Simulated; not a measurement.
# Cu4P4Na8O8W2K4, a composed functional: a self-consistent calculation at fixed positions

Program: an electronic-structure code (development build), plane waves with its own PAW datasets. The cell is a stack of two films. It was generated, and needn't be a real material.

## Input

Lengths are in Å, energies in eV and positions fractional. Keys for the starting density, mixing and convergence are left out.

```yaml
crystal:
  lattice:
    - [5.926947, -0.085161, 0.128382]
    - [0.121189, -8.089729, -0.028842]
    - [0.298787, 0.047169, 13.598544]
  atoms:
    - { symbol: Cu, position: [0.591049, 0.832773, 0.028038] }
    - { symbol: Cu, position: [0.607601, 0.335039, 0.298011] }
    - { symbol: Cu, position: [0.086487, 0.839996, 0.0431] }
    - { symbol: Cu, position: [0.101906, 0.336921, 0.298715] }
    - { symbol: P, position: [0.351374, 0.324551, 0.168396] }
    - { symbol: P, position: [0.339489, 0.830968, 0.43082] }
    - { symbol: P, position: [0.849969, 0.837758, 0.167897] }
    - { symbol: P, position: [0.85939, 0.342389, 0.4324] }
    - { symbol: Na, position: [0.338789, 0.637711, 0.227847] }
    - { symbol: Na, position: [0.378201, 0.153519, 0.48628] }
    - { symbol: Na, position: [0.84254, 0.511228, 0.106899] }
    - { symbol: Na, position: [0.852633, 0.002857, 0.371435] }
    - { symbol: Na, position: [0.820148, 0.153145, 0.113752] }
    - { symbol: Na, position: [0.860901, 0.66194, 0.377839] }
    - { symbol: Na, position: [0.346166, 0.014623, 0.224845] }
    - { symbol: Na, position: [0.35072, 0.500553, 0.484535] }
    - { symbol: O, position: [0.264274, 0.188866, 0.640709] }
    - { symbol: O, position: [0.262128, 0.175401, 0.911175] }
    - { symbol: W, position: [0.756728, 0.579065, 0.924413] }
    - { symbol: W, position: [0.767126, 0.789491, 0.623475] }
    - { symbol: O, position: [0.749684, 0.399254, 0.849378] }
    - { symbol: O, position: [0.777214, 0.957187, 0.703941] }
    - { symbol: O, position: [0.000173, 0.707958, 0.894164] }
    - { symbol: O, position: [0.001355, 0.656042, 0.658966] }
    - { symbol: O, position: [0.534942, 0.6474, 0.655948] }
    - { symbol: O, position: [0.518524, 0.710042, 0.885014] }
    - { symbol: K, position: [0.770384, 0.296251, 0.646566] }
    - { symbol: K, position: [0.758337, 0.045093, 0.907914] }
    - { symbol: K, position: [0.259351, 0.467186, 0.78252] }
    - { symbol: K, position: [0.268226, 0.901792, 0.76857] }
kpoints:
  mp_grid: { grid: [3, 3, 2], shift: [0.0, 0.5, 0.5] }
magnetization:
  spin_polarized: false
scf:
  occupations: { method: fermi_dirac }
  lower_state_search: "off"
hamiltonian:
  pseudopotentials: { kind: paw }
  xc: { exchange: slater, correlation: lyp }
basis:
  ecutwfc: 420
```

## Result

- Free energy: -70940.0419 eV per cell, -2364.6681 eV per atom (its zero depends on the PAW datasets)
- Energy extrapolated to zero smearing: -70939.7718 eV per cell
- Valence electrons: 280
- k-points at the start of the run: 9
- Spin: not polarised

Electrons near each atom are the smooth valence density's integral over a sphere (radii in Å: Cu 1.40, P 1.39, Na 1.40, O 0.95, W 1.40, K 1.40). The spheres may overlap, only waves up to 11 Å⁻¹ are summed, and the values aren't ionic charges.

| Atom | Electrons |
|---|---|
| Cu 1 | 18.36 |
| Cu 2 | 18.41 |
| Cu 3 | 18.37 |
| Cu 4 | 18.57 |
| P 5 | 4.35 |
| P 6 | 4.03 |
| P 7 | 4.43 |
| P 8 | 4.37 |
| Na 9 | 8.32 |
| Na 10 | 8.40 |
| Na 11 | 8.46 |
| Na 12 | 8.28 |
| Na 13 | 8.32 |
| Na 14 | 8.33 |
| Na 15 | 8.34 |
| Na 16 | 8.25 |
| O 17 | 5.32 |
| O 18 | 5.24 |
| W 19 | 13.39 |
| W 20 | 13.31 |
| O 21 | 5.63 |
| O 22 | 5.68 |
| O 23 | 5.59 |
| O 24 | 5.58 |
| O 25 | 5.56 |
| O 26 | 5.58 |
| K 27 | 7.82 |
| K 28 | 7.87 |
| K 29 | 7.81 |
| K 30 | 7.82 |

Long-wave Fourier components of the smooth valence density, as its integral over the cell times exp(-iG·r), in electrons:

| h k l | d, Å | Re | Im |
|---|---|---|---|
| 0 0 1 | 13.589 | 20.2 | -18.9 |
| 0 1 0 | 8.087 | -7.90 | 18.3 |
| 0 1 -1 | 6.974 | 46.0 | 30.8 |
| 0 1 1 | 6.925 | -14.4 | 42.0 |
| 0 0 2 | 6.794 | -6.89 | 7.49 |
| 1 0 0 | 5.921 | 1.31 | 25.6 |
| 1 0 1 | 5.517 | -2.21 | 11.0 |
| 1 0 -1 | 5.343 | 15.1 | 17.3 |
| 0 1 -2 | 5.223 | -0.70 | 57.9 |
| 0 1 2 | 5.182 | 42.5 | 17.0 |
| 1 1 0 | 4.846 | -13.7 | 0.35 |
| 1 -1 0 | 4.711 | 13.5 | -9.05 |
| 1 1 1 | 4.610 | 6.96 | -25.0 |
| 1 0 2 | 4.564 | 1.69 | 14.3 |

This state isn't known to be the ground state.
